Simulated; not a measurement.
# Au2I6Cs2, PBE: a self-consistent calculation at fixed positions

Program: an electronic-structure code (development build), plane waves with its own PAW datasets. The cell is strained, with displaced atoms. It was generated, and needn't be a real material.

## Input

Lengths are in Å, energies in eV and positions fractional. Keys for the starting density, mixing and convergence are left out.

```yaml
crystal:
  lattice:
    - [-0.022315, 8.194324, 0.042991]
    - [8.235899, -0.022315, 0.01383]
    - [4.096698, 4.054628, -5.965595]
  atoms:
    - { symbol: Au, position: [0.001551, 0.003153, 0.993605] }
    - { symbol: Au, position: [0.518476, 0.49409, 0.993439] }
    - { symbol: I, position: [0.234711, 0.228149, 0.982187] }
    - { symbol: I, position: [0.227183, 0.797626, 0.979964] }
    - { symbol: I, position: [0.786128, 0.78026, 0.999739] }
    - { symbol: I, position: [0.771957, 0.242719, 0.00028] }
    - { symbol: I, position: [0.70931, 0.715335, 0.570615] }
    - { symbol: I, position: [0.28291, 0.29173, 0.431375] }
    - { symbol: Cs, position: [0.753657, 0.254013, 0.503351] }
    - { symbol: Cs, position: [0.25183, 0.75473, 0.503592] }
kpoints:
  mp_grid: { grid: [3, 3, 3], shift: [0.5, 0.5, 0.0] }
magnetization:
  spin_polarized: false
scf:
  occupations: { method: cold, width: 0.2913 }
  lower_state_search: "off"
hamiltonian:
  pseudopotentials: { kind: paw }
  xc: pbe
basis:
  ecutwfc: 420
```

## Result

- Free energy: -82724.3127 eV per cell, -8272.4313 eV per atom (its zero depends on the PAW datasets)
- Energy extrapolated to zero smearing: -82724.3127 eV per cell
- Valence electrons: 158
- k-points at the start of the run: 14
- Spin: not polarised

Electrons near each atom are the smooth valence density's integral over a sphere (radii in Å: Au 1.40, I 1.40, Cs 1.40). The spheres may overlap, only waves up to 11 Å⁻¹ are summed, and the values aren't ionic charges.

| Atom | Electrons |
|---|---|
| Au 1 | 18.04 |
| Au 2 | 17.85 |
| I 3 | 15.13 |
| I 4 | 15.15 |
| I 5 | 15.16 |
| I 6 | 15.09 |
| I 7 | 15.15 |
| I 8 | 15.12 |
| Cs 9 | 6.67 |
| Cs 10 | 6.67 |

Long-wave Fourier components of the smooth valence density, as the integral over the cell of the density times exp(-iG·r), in electrons:

| h k l | d, Å | Re | Im |
|---|---|---|---|
| 0 1 0 | 6.799 | 2.87 | -1.62 |
| 1 0 0 | 6.798 | 2.29 | 1.31 |
| 0 1 1 | 6.777 | 3.86 | -0.83 |
| 1 0 1 | 6.732 | 6.35 | 2.03 |
| 0 0 1 | 5.994 | 52.0 | 5.28 |
| 1 -1 0 | 5.825 | 50.6 | -5.83 |
| 1 1 1 | 5.793 | 51.2 | -0.56 |
| 1 -1 -1 | 4.188 | 16.0 | -8.24 |
| 1 1 0 | 4.186 | 17.2 | -2.98 |
| 1 -1 1 | 4.167 | 17.8 | -5.98 |
| 1 1 2 | 4.145 | 17.4 | -0.33 |
| 0 2 1 | 4.118 | 16.2 | 4.19 |
| 2 0 1 | 4.097 | 16.2 | -1.78 |
| 1 0 -1 | 3.607 | 18.8 | 1.50 |

This state isn't known to be the ground state.
